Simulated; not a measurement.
# Au6Nd2Al2, BLYP +U: a self-consistent calculation at fixed positions

Program: an electronic-structure code (development build), plane waves with its own PAW datasets. The cell is a known structure type with other elements put in, at an estimated volume. It was generated, and needn't be a real material.

## Input

Lengths are in Å, energies in eV and positions fractional. Keys for the starting density, mixing and convergence are left out.

```yaml
crystal:
  lattice:
    - [3.078247, 1.777232, 4.99513]
    - [-3.078247, 1.777232, 4.99513]
    - [0.0, -3.554452, 4.99513]
  symmetry: { detect: false, time_reversal: true }
  atoms:
    - { symbol: Au, position: [0.7943, 0.7057, 0.25] }
    - { symbol: Au, position: [0.25, 0.7943, 0.7057] }
    - { symbol: Au, position: [0.7057, 0.25, 0.7943] }
    - { symbol: Au, position: [0.2057, 0.2943, 0.75] }
    - { symbol: Au, position: [0.75, 0.2057, 0.2943] }
    - { symbol: Au, position: [0.2943, 0.75, 0.2057] }
    - { symbol: Nd, position: [0.25, 0.25, 0.25] }
    - { symbol: Nd, position: [0.75, 0.75, 0.75] }
    - { symbol: Al, position: [0.0, 0.0, 0.0] }
    - { symbol: Al, position: [0.5, 0.5, 0.5] }
kpoints:
  mp_grid: { grid: [4, 4, 4], shift: [0.5, 0.5, 0.5] }
magnetization:
  spin_polarized: false
scf:
  occupations: { method: fermi_dirac, width: 0.1337 }
hamiltonian:
  pseudopotentials: { kind: paw }
  xc: blyp
  hubbard:
    projectors: all-electron-ortho-atomic
    sites: [{ species: Nd, l: f, u_eff: 5.96 }]
basis:
  ecutwfc: 420
```

## Result

- Free energy: -94825.2960 eV per cell, -9482.5296 eV per atom (its zero depends on the PAW datasets)
- Energy extrapolated to zero smearing: -94825.1227 eV per cell
- Valence electrons: 148
- k-points at the start of the run: 32
- Spin: not polarised

Electrons near each atom are the smooth valence density's integral over a sphere (radii in Å: Au 1.40, Nd 1.40, Al 1.40). The spheres may overlap, only waves up to 11 Å⁻¹ are summed, and the values aren't ionic charges.

| Atom | Electrons |
|---|---|
| Au 1 | 18.39 |
| Au 2 | 18.39 |
| Au 3 | 18.39 |
| Au 4 | 18.39 |
| Au 5 | 18.39 |
| Au 6 | 18.39 |
| Nd 7 | 11.83 |
| Nd 8 | 11.83 |
| Al 9 | 4.70 |
| Al 10 | 4.70 |

Eigenvalues of the Hubbard occupation matrices (for one spin):

- Nd 7 4f: 0.01 0.01 0.01 0.01 0.01 0.86 0.96
- Nd 8 4f: 0.01 0.01 0.01 0.01 0.01 0.86 0.96

Long-wave Fourier components of the smooth valence density, as its integral over the cell times exp(-iG·r), in electrons:

| h k l | d, Å | Re | Im |
|---|---|---|---|
| 1 1 0 | 4.344 | 11.5 | 0.00 |
| 0 1 1 | 4.344 | 11.5 | 0.00 |
| 1 0 1 | 4.344 | 11.5 | 0.00 |
| 0 1 -1 | 3.078 | -10.7 | 0.01 |
| 1 0 -1 | 3.078 | -10.8 | 0.00 |
| 1 -1 0 | 3.078 | -10.7 | -0.01 |
| 1 2 1 | 3.065 | -7.13 | 0.00 |
| 2 1 1 | 3.065 | -7.10 | 0.00 |
| 1 1 2 | 3.065 | -7.10 | 0.00 |
| 1 2 0 | 2.621 | 22.2 | 0.00 |
| 2 1 0 | 2.621 | -22.2 | 0.01 |
| 0 1 2 | 2.621 | 22.2 | -0.01 |
| 1 0 2 | 2.621 | -22.2 | -0.01 |
| 0 2 1 | 2.621 | -22.2 | 0.00 |

This state isn't known to be the ground state.
